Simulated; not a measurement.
# Pb2Fe2O6, r2SCAN +U: a self-consistent calculation at fixed positions

Program: an electronic-structure code (development build), plane waves with its own PAW datasets. The cell is a known structure type with other elements put in, at an estimated volume. It was generated, and needn't be a real material.

## Input

Lengths are in Å, energies in eV and positions fractional. Keys for the starting density, mixing and convergence are left out.

```yaml
crystal:
  lattice:
    - [3.86333847, 0.0, 4.11165975]
    - [0.0, 3.86333847, 0.0]
    - [3.86333847, 0.0, -4.11165975]
  atoms:
    - { symbol: Pb, position: [0.0, 0.0, 0.0] }
    - { symbol: Pb, position: [0.5, 0.0, 0.5] }
    - { symbol: Fe, position: [0.0195, 0.5, 0.4805] }
    - { symbol: Fe, position: [0.5195, 0.5, 0.9805] }
    - { symbol: O, position: [0.307, 0.5, 0.193] }
    - { symbol: O, position: [0.807, 0.5, 0.693] }
    - { symbol: O, position: [0.0585, 0.0, 0.4415] }
    - { symbol: O, position: [0.5585, 0.0, 0.9415] }
    - { symbol: O, position: [0.3085, 0.5, 0.6915] }
    - { symbol: O, position: [0.8085, 0.5, 0.1915] }
kpoints:
  mp_grid: { grid: [3, 5, 3], shift: [0.0, 0.5, 0.0] }
magnetization:
  spin_polarized: true
scf:
  occupations: { method: fermi_dirac, width: 0.0372 }
hamiltonian:
  pseudopotentials: { kind: paw }
  xc: r2scan
  hubbard:
    projectors: all-electron-ortho-atomic
    sites:
      - { species: Fe, l: d, u_eff: 6.05 }
      - { species: O, l: p, u_eff: 1.93 }
basis:
  ecutwfc: 500
```

## Result

- Free energy: -36211.9121 eV per cell, -3621.1912 eV per atom (its zero depends on the PAW datasets)
- Energy extrapolated to zero smearing: -36211.9056 eV per cell
- Valence electrons: 96
- k-points at the start of the run: 12
- Spin: collinear
- Total spin moment of the cell: about 8.2 μB

Electrons near each atom are the smooth valence density's integral over a sphere (radii in Å: Pb 1.40, Fe 1.40, O 0.95). The spheres may overlap, only waves up to 11 Å⁻¹ are summed, and the values aren't ionic charges. The spin moments are the program's own, from other spheres that don't overlap.

| Atom | Electrons | Spin moment, μB |
|---|---|---|
| Pb 1 | 11.77 | -0.02 |
| Pb 2 | 11.77 | -0.02 |
| Fe 3 | 16.27 | 3.69 |
| Fe 4 | 16.27 | 3.69 |
| O 5 | 5.72 | -0.01 |
| O 6 | 5.72 | -0.01 |
| O 7 | 5.73 | -0.05 |
| O 8 | 5.73 | -0.05 |
| O 9 | 5.74 | -0.05 |
| O 10 | 5.74 | -0.05 |

Long-wave Fourier components of the smooth valence density, as the integral over the cell of the density times exp(-iG·r), in electrons:

| h k l | d, Å | Re | Im |
|---|---|---|---|
| 1 0 -1 | 4.112 | -13.2 | 13.2 |
| 0 1 0 | 3.863 | -16.7 | 0.00 |
| 1 0 1 | 3.863 | -16.7 | 0.00 |
| 0 0 2 | 2.816 | 28.1 | -0.52 |
| 1 1 -1 | 2.816 | 28.1 | 0.52 |
| 1 -1 -1 | 2.816 | 28.1 | 0.52 |
| 2 0 0 | 2.816 | 28.1 | 0.52 |
| 1 1 1 | 2.732 | 25.8 | 0.00 |
| 1 -1 1 | 2.732 | 25.8 | 0.00 |
| 0 1 2 | 2.275 | 8.74 | 9.96 |
| 0 1 -2 | 2.275 | 8.74 | -9.96 |
| 2 1 0 | 2.275 | 8.74 | -9.96 |
| 2 -1 0 | 2.275 | 8.74 | -9.96 |
| 2 0 -2 | 2.056 | 26.2 | -27.0 |

This state isn't known to be the ground state.
